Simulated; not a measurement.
# MgIBr3, LC-ωPBE: a self-consistent calculation at fixed positions

Program: an electronic-structure code (development build), plane waves with its own PAW datasets. The cell is a known structure type with other elements put in, at an estimated volume. It was generated, and needn't be a real material.

## Input

Lengths are in Å, energies in eV and positions fractional. Keys for the starting density, mixing and convergence are left out.

```yaml
crystal:
  lattice:
    - [5.632497, 0.0, 0.0]
    - [0.0, 5.632497, 0.0]
    - [0.0, 0.0, 5.632497]
  atoms:
    - { symbol: Mg, position: [0.0, 0.0, 0.0] }
    - { symbol: I, position: [0.5, 0.5, 0.5] }
    - { symbol: Br, position: [0.0, 0.5, 0.5] }
    - { symbol: Br, position: [0.5, 0.0, 0.5] }
    - { symbol: Br, position: [0.5, 0.5, 0.0] }
kpoints:
  mp_grid: { grid: [2, 2, 2], shift: [0, 0, 0] }
magnetization:
  spin_polarized: false
scf:
  occupations: { method: fermi_dirac }
hamiltonian:
  pseudopotentials: { kind: paw }
  xc: lc_wpbe
basis:
  ecutwfc: 420
```

## Result

The hybrid ran on the mesh above. Its free energy and density were then corrected to a 3×3×3 mesh, by adding the change that a PBE run showed between the two meshes.

- Free energy: -17784.9369 eV per cell, -3556.9874 eV per atom (its zero depends on the PAW datasets)
- Valence electrons: 48
- k-points at the start of the run: 4
- Spin: not polarised

Electrons near each atom are the smooth valence density's integral over a sphere (radii in Å: Mg 1.40, I 1.40, Br 1.40). The spheres may overlap, only waves up to 11 Å⁻¹ are summed, and the values aren't ionic charges.

| Atom | Electrons |
|---|---|
| Mg 1 | 8.38 |
| I 2 | 15.00 |
| Br 3 | 6.04 |
| Br 4 | 6.04 |
| Br 5 | 6.04 |

Long-wave Fourier components of the smooth valence density, as its integral over the cell times exp(-iG·r), in electrons:

| h k l | d, Å | Re | Im |
|---|---|---|---|
| 0 0 1 | 5.633 | -11.3 | 0.00 |
| 0 1 0 | 5.633 | -11.3 | 0.00 |
| 1 0 0 | 5.633 | -11.3 | 0.00 |
| 0 1 1 | 3.983 | 15.6 | 0.00 |
| 0 1 -1 | 3.983 | 15.6 | 0.00 |
| 1 0 1 | 3.983 | 15.6 | 0.00 |
| 1 0 -1 | 3.983 | 15.6 | 0.00 |
| 1 1 0 | 3.983 | 15.6 | 0.00 |
| 1 -1 0 | 3.983 | 15.6 | 0.00 |
| 1 1 1 | 3.252 | 6.25 | 0.00 |
| 1 1 -1 | 3.252 | 6.25 | 0.00 |
| 1 -1 1 | 3.252 | 6.25 | 0.00 |
| 1 -1 -1 | 3.252 | 6.25 | 0.00 |
| 0 0 2 | 2.816 | 23.8 | 0.00 |

This state isn't known to be the ground state.
